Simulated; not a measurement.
# Ru4Si4U2, a composed functional: a self-consistent calculation at fixed positions

Program: an electronic-structure code (development build), plane waves with its own PAW datasets. The cell matches entry 1539563 of the Crystallography Open Database, at 1.034 times its volume per atom.

## Input

Lengths are in Å, energies in eV and positions fractional. Keys for the starting density, mixing and convergence are left out.

```yaml
crystal:
  lattice:
    - [-4.24307913, 4.24307913, 9.85433893]
    - [2.12153957, -2.12153957, 4.92716947]
    - [2.12153957, 2.12153957, -4.92716947]
  atoms:
    - { symbol: Ru, position: [0.375, 0.25, 0.5] }
    - { symbol: Ru, position: [0.875, 0.25, 0.5] }
    - { symbol: Ru, position: [0.125, 0.75, 0.5] }
    - { symbol: Ru, position: [0.625, 0.75, 0.5] }
    - { symbol: Si, position: [0.1855, 0.371, 0.0] }
    - { symbol: Si, position: [0.6855, 0.371, 0.0] }
    - { symbol: Si, position: [0.3145, 0.629, 0.0] }
    - { symbol: Si, position: [0.8145, 0.629, 0.0] }
    - { symbol: U, position: [0.0, 0.0, 0.0] }
    - { symbol: U, position: [0.5, 0.0, 0.0] }
kpoints:
  mp_grid: { grid: [3, 5, 6], shift: [0.5, 0.0, 0.5] }
magnetization:
  spin_polarized: true
scf:
  occupations: { method: cold, width: 0.0825 }
hamiltonian:
  pseudopotentials: { kind: paw }
  xc: { exchange: r2scan, correlation: pbesol }
basis:
  ecutwfc: 500
```

## Result

- Free energy: -54396.2176 eV per cell, -5439.6218 eV per atom (its zero depends on the PAW datasets)
- Energy extrapolated to zero smearing: -54396.2173 eV per cell
- Valence electrons: 108
- k-points at the start of the run: 45 (the crystal's symmetry wasn't imposed)
- Spin: collinear
- Total spin moment of the cell: about 5.1 μB

Electrons near each atom are the smooth valence density's integral over a sphere (radii in Å: Ru 1.40, Si 1.40, U 1.40). The spheres may overlap, only waves up to 11 Å⁻¹ are summed, and the values aren't ionic charges. The spin moments are the program's own, from other spheres that don't overlap.

| Atom | Electrons | Spin moment, μB |
|---|---|---|
| Ru 1 | 15.37 | -0.12 |
| Ru 2 | 15.37 | -0.12 |
| Ru 3 | 15.37 | -0.12 |
| Ru 4 | 15.37 | -0.12 |
| Si 5 | 3.83 | -0.01 |
| Si 6 | 3.83 | -0.01 |
| Si 7 | 3.83 | -0.01 |
| Si 8 | 3.83 | -0.01 |
| U 9 | 10.79 | 2.49 |
| U 10 | 10.79 | 2.49 |

Long-wave Fourier components of the smooth valence density, as the integral over the cell of the density times exp(-iG·r), in electrons:

| h k l | d, Å | Re | Im |
|---|---|---|---|
| 2 1 -1 | 4.927 | -34.2 | 0.00 |
| 0 1 0 | 3.897 | 10.3 | 0.00 |
| 2 0 -1 | 3.897 | 10.3 | 0.00 |
| 0 1 -1 | 3.897 | 10.3 | 0.00 |
| 2 0 0 | 3.897 | 10.3 | 0.00 |
| 0 0 1 | 3.000 | -23.5 | 0.00 |
| 2 -1 0 | 3.000 | -23.5 | 0.00 |
| 2 2 -2 | 2.597 | 10.4 | 0.00 |
| 2 2 -1 | 2.597 | 10.4 | 0.00 |
| 4 1 -2 | 2.597 | 10.4 | 0.00 |
| 4 1 -1 | 2.597 | 10.4 | 0.00 |
| 2 1 -2 | 2.563 | 40.8 | 0.00 |
| 0 2 -1 | 2.563 | 40.8 | 0.00 |
| 2 1 0 | 2.563 | 40.8 | 0.00 |

This state isn't known to be the ground state. An open f shell has many self-consistent states, and a run often ends in a higher one.
